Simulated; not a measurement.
# Tb2P2As2, PBEsol: a self-consistent calculation at fixed positions

Program: an electronic-structure code (development build), plane waves with its own PAW datasets. The cell is a known structure type with other elements put in, at an estimated volume. It was generated, and needn't be a real material.

## Input

Lengths are in Å, energies in eV and positions fractional. Keys for the starting density, mixing and convergence are left out.

```yaml
crystal:
  lattice:
    - [3.968651, 0.0, 0.0]
    - [0.0, 3.968651, 0.0]
    - [0.0, 0.0, 8.08928]
  atoms:
    - { symbol: Tb, position: [0.0, 0.5, 0.295] }
    - { symbol: Tb, position: [0.5, 0.0, 0.705] }
    - { symbol: P, position: [0.0, 0.0, 0.0] }
    - { symbol: P, position: [0.5, 0.5, 0.0] }
    - { symbol: As, position: [0.0, 0.5, 0.641] }
    - { symbol: As, position: [0.5, 0.0, 0.359] }
kpoints:
  mp_grid: { grid: [5, 5, 3], shift: [0.5, 0.5, 0.0] }
magnetization:
  spin_polarized: false
scf:
  occupations: { method: fermi_dirac }
  lower_state_search: "off"
hamiltonian:
  pseudopotentials: { kind: paw }
  xc: pbesol
basis:
  ecutwfc: 420
```

## Result

- Free energy: -30775.2554 eV per cell, -5129.2092 eV per atom (its zero depends on the PAW datasets)
- Energy extrapolated to zero smearing: -30774.5555 eV per cell
- Valence electrons: 78
- k-points at the start of the run: 12
- Spin: not polarised

Electrons near each atom are the smooth valence density's integral over a sphere (radii in Å: Tb 1.40, P 1.39, As 1.40). The spheres may overlap, only waves up to 11 Å⁻¹ are summed, and the values aren't ionic charges.

| Atom | Electrons |
|---|---|
| Tb 1 | 16.95 |
| Tb 2 | 16.95 |
| P 3 | 4.13 |
| P 4 | 4.13 |
| As 5 | 14.08 |
| As 6 | 14.08 |

Long-wave Fourier components of the smooth valence density, as its integral over the cell times exp(-iG·r), in electrons:

| h k l | d, Å | Re | Im |
|---|---|---|---|
| 0 0 1 | 8.089 | -18.9 | 0.00 |
| 0 0 2 | 4.045 | -22.9 | 0.00 |
| 0 1 1 | 3.563 | 0.00 | 7.84 |
| 0 1 -1 | 3.563 | 0.00 | -7.84 |
| 1 0 1 | 3.563 | 0.00 | -7.84 |
| 1 0 -1 | 3.563 | 0.00 | 7.84 |
| 0 1 2 | 2.833 | 0.00 | 7.06 |
| 0 1 -2 | 2.833 | 0.00 | -7.06 |
| 1 0 2 | 2.833 | 0.00 | -7.06 |
| 1 0 -2 | 2.833 | 0.00 | 7.06 |
| 1 1 0 | 2.806 | -38.2 | 0.00 |
| 1 -1 0 | 2.806 | -38.2 | 0.00 |
| 0 0 3 | 2.696 | 34.9 | 0.00 |
| 1 1 1 | 2.651 | 19.9 | 0.00 |

This state isn't known to be the ground state.
